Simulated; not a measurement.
# Hg4Cr8O16, revPBE: a self-consistent calculation at fixed positions

Program: an electronic-structure code (development build), plane waves with its own PAW datasets. The cell is disordered. It was generated, and needn't be a real material.

## Input

Lengths are in Å, energies in eV and positions fractional. Keys for the starting density, mixing and convergence are left out.

```yaml
crystal:
  lattice:
    - [7.145494, 0.628359, 1.155184]
    - [0.785313, 6.498313, 0.52789]
    - [0.353736, -0.412132, 7.188573]
  atoms:
    - { symbol: Hg, position: [0.101296, 0.627261, 0.381755] }
    - { symbol: Hg, position: [0.334096, 0.936393, 0.259914] }
    - { symbol: Hg, position: [0.700898, 0.976258, 0.333252] }
    - { symbol: Hg, position: [0.536506, 0.801598, 0.81283] }
    - { symbol: Cr, position: [0.518883, 0.203704, 0.654284] }
    - { symbol: Cr, position: [0.952649, 0.330736, 0.599873] }
    - { symbol: Cr, position: [0.239173, 0.981031, 0.643103] }
    - { symbol: Cr, position: [0.662234, 0.395396, 0.910641] }
    - { symbol: Cr, position: [0.871037, 0.935597, 0.641274] }
    - { symbol: Cr, position: [0.41274, 0.322324, 0.232388] }
    - { symbol: Cr, position: [0.468995, 0.610848, 0.477883] }
    - { symbol: Cr, position: [0.809719, 0.571509, 0.207791] }
    - { symbol: O, position: [0.751984, 0.681752, 0.523382] }
    - { symbol: O, position: [0.284603, 0.60907, 0.776386] }
    - { symbol: O, position: [0.259477, 0.370206, 0.539881] }
    - { symbol: O, position: [0.03645, 0.275763, 0.104982] }
    - { symbol: O, position: [0.73104, 0.319855, 0.417103] }
    - { symbol: O, position: [0.214902, 0.300534, 0.89721] }
    - { symbol: O, position: [0.842641, 0.806342, 0.967751] }
    - { symbol: O, position: [0.0417, 0.089123, 0.925783] }
    - { symbol: O, position: [0.044686, 0.147407, 0.324396] }
    - { symbol: O, position: [0.421987, 0.1122, 0.962474] }
    - { symbol: O, position: [0.206756, 0.871574, 0.00087] }
    - { symbol: O, position: [0.648353, 0.029146, 0.037424] }
    - { symbol: O, position: [0.45539, 0.639195, 0.105296] }
    - { symbol: O, position: [0.823342, 0.166993, 0.097565] }
    - { symbol: O, position: [0.842241, 0.628279, 0.782159] }
    - { symbol: O, position: [0.96772, 0.432284, 0.914168] }
kpoints:
  mp_grid: { grid: [3, 3, 3], shift: [0.0, 0.0, 0.0] }
magnetization:
  spin_polarized: false
scf:
  occupations: { method: tetrahedron }
  lower_state_search: "off"
hamiltonian:
  pseudopotentials: { kind: paw }
  xc: revpbe
basis:
  ecutwfc: 420
```

## Result

- Free energy: -91376.5754 eV per cell, -3263.4491 eV per atom (its zero depends on the PAW datasets)
- Valence electrons: 288
- k-points at the start of the run: 14
- Spin: not polarised

Electrons near each atom are the smooth valence density's integral over a sphere (radii in Å: Hg 1.40, Cr 1.40, O 0.95). The spheres may overlap, only waves up to 11 Å⁻¹ are summed, and the values aren't ionic charges.

| Atom | Electrons |
|---|---|
| Hg 1 | 18.71 |
| Hg 2 | 18.78 |
| Hg 3 | 18.75 |
| Hg 4 | 18.75 |
| Cr 5 | 13.07 |
| Cr 6 | 13.03 |
| Cr 7 | 12.99 |
| Cr 8 | 13.06 |
| Cr 9 | 13.02 |
| Cr 10 | 12.98 |
| Cr 11 | 13.06 |
| Cr 12 | 12.98 |
| O 13 | 5.52 |
| O 14 | 5.32 |
| O 15 | 5.51 |
| O 16 | 5.41 |
| O 17 | 5.48 |
| O 18 | 5.35 |
| O 19 | 5.40 |
| O 20 | 5.35 |
| O 21 | 5.44 |
| O 22 | 5.48 |
| O 23 | 5.35 |
| O 24 | 5.46 |
| O 25 | 5.51 |
| O 26 | 5.44 |
| O 27 | 5.51 |
| O 28 | 5.47 |

Long-wave Fourier components of the smooth valence density, as its integral over the cell times exp(-iG·r), in electrons:

| h k l | d, Å | Re | Im |
|---|---|---|---|
| 0 0 1 | 7.060 | -13.7 | -6.07 |
| 1 0 0 | 6.950 | -16.5 | 11.0 |
| 0 1 0 | 6.411 | 10.7 | 4.40 |
| 1 0 1 | 5.538 | -12.8 | 5.99 |
| 1 1 0 | 5.315 | -13.8 | -14.9 |
| 0 1 -1 | 4.782 | 3.55 | -9.70 |
| 0 1 1 | 4.712 | 4.90 | -7.72 |
| 1 1 1 | 4.567 | 9.81 | -19.5 |
| 1 0 -1 | 4.521 | -2.36 | 7.98 |
| 1 -1 0 | 4.277 | -10.9 | 3.72 |
| 1 1 -1 | 3.985 | -15.2 | -20.1 |
| 1 -1 1 | 3.895 | -1.20 | 4.55 |
| 0 0 2 | 3.530 | -11.8 | 11.6 |
| 2 0 0 | 3.475 | -3.40 | 13.7 |

This state isn't known to be the ground state.
